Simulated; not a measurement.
# C2MoMgO6, PBE: a self-consistent calculation at fixed positions

Program: an electronic-structure code (development build), plane waves with its own PAW datasets. The cell is a known structure type with other elements put in, at an estimated volume. It was generated, and needn't be a real material.

## Input

Lengths are in Å, energies in eV and positions fractional. Keys for the starting density, mixing and convergence are left out.

```yaml
crystal:
  lattice:
    - [-0.001249, 4.766959, 0.0]
    - [4.765821, 0.0, 0.0]
    - [2.382876, 2.382174, -3.390577]
  atoms:
    - { symbol: C, position: [0.25154, 0.7515, 0.4998] }
    - { symbol: C, position: [0.74846, 0.2485, 0.5002] }
    - { symbol: Mo, position: [0.0, 0.0, 0.0] }
    - { symbol: Mg, position: [0.5, 0.5, 0.0] }
    - { symbol: O, position: [0.23148, 0.2408, 0.50606] }
    - { symbol: O, position: [0.76852, 0.7592, 0.49394] }
    - { symbol: O, position: [0.2188, 0.25862, 0.01536] }
    - { symbol: O, position: [0.7812, 0.74138, 0.98464] }
    - { symbol: O, position: [0.26686, 0.77728, 0.0164] }
    - { symbol: O, position: [0.73314, 0.22272, 0.9836] }
kpoints:
  mp_grid: { grid: [5, 5, 5], shift: [0.0, 0.0, 0.0] }
magnetization:
  spin_polarized: false
scf:
  occupations: { method: fermi_dirac }
  lower_state_search: "off"
hamiltonian:
  pseudopotentials: { kind: paw }
  xc: pbe
basis:
  ecutwfc: 420
```

## Result

- Free energy: -10756.7261 eV per cell, -1075.6726 eV per atom (its zero depends on the PAW datasets)
- Energy extrapolated to zero smearing: -10756.6900 eV per cell
- Valence electrons: 68
- k-points at the start of the run: 63
- Spin: not polarised

Electrons near each atom are the smooth valence density's integral over a sphere (radii in Å: C 1.06, Mo 1.40, Mg 1.40, O 0.95). The spheres may overlap, only waves up to 11 Å⁻¹ are summed, and the values aren't ionic charges.

| Atom | Electrons |
|---|---|
| C 1 | 2.84 |
| C 2 | 2.84 |
| Mo 3 | 18.03 |
| Mg 4 | 13.99 |
| O 5 | 5.98 |
| O 6 | 5.98 |
| O 7 | 6.00 |
| O 8 | 6.00 |
| O 9 | 5.99 |
| O 10 | 5.99 |

Long-wave Fourier components of the smooth valence density, as its integral over the cell times exp(-iG·r), in electrons:

| h k l | d, Å | Re | Im |
|---|---|---|---|
| 1 0 0 | 3.901 | 3.40 | 0.00 |
| 0 1 1 | 3.900 | 2.36 | 0.00 |
| 1 0 1 | 3.899 | -0.43 | 0.00 |
| 0 1 0 | 3.899 | 3.18 | 0.00 |
| 0 0 1 | 3.391 | 21.1 | 0.00 |
| 1 -1 0 | 3.371 | 20.8 | 0.00 |
| 1 1 1 | 3.370 | 20.3 | 0.00 |
| 1 -1 -1 | 2.391 | 7.35 | 0.00 |
| 1 1 0 | 2.390 | 7.52 | 0.00 |
| 1 -1 1 | 2.390 | 7.56 | 0.00 |
| 1 1 2 | 2.390 | 6.81 | 0.00 |
| 2 0 1 | 2.384 | 8.19 | 0.00 |
| 0 2 1 | 2.383 | 8.50 | 0.00 |
| 1 0 -1 | 2.043 | -0.39 | 0.00 |

This state isn't known to be the ground state.
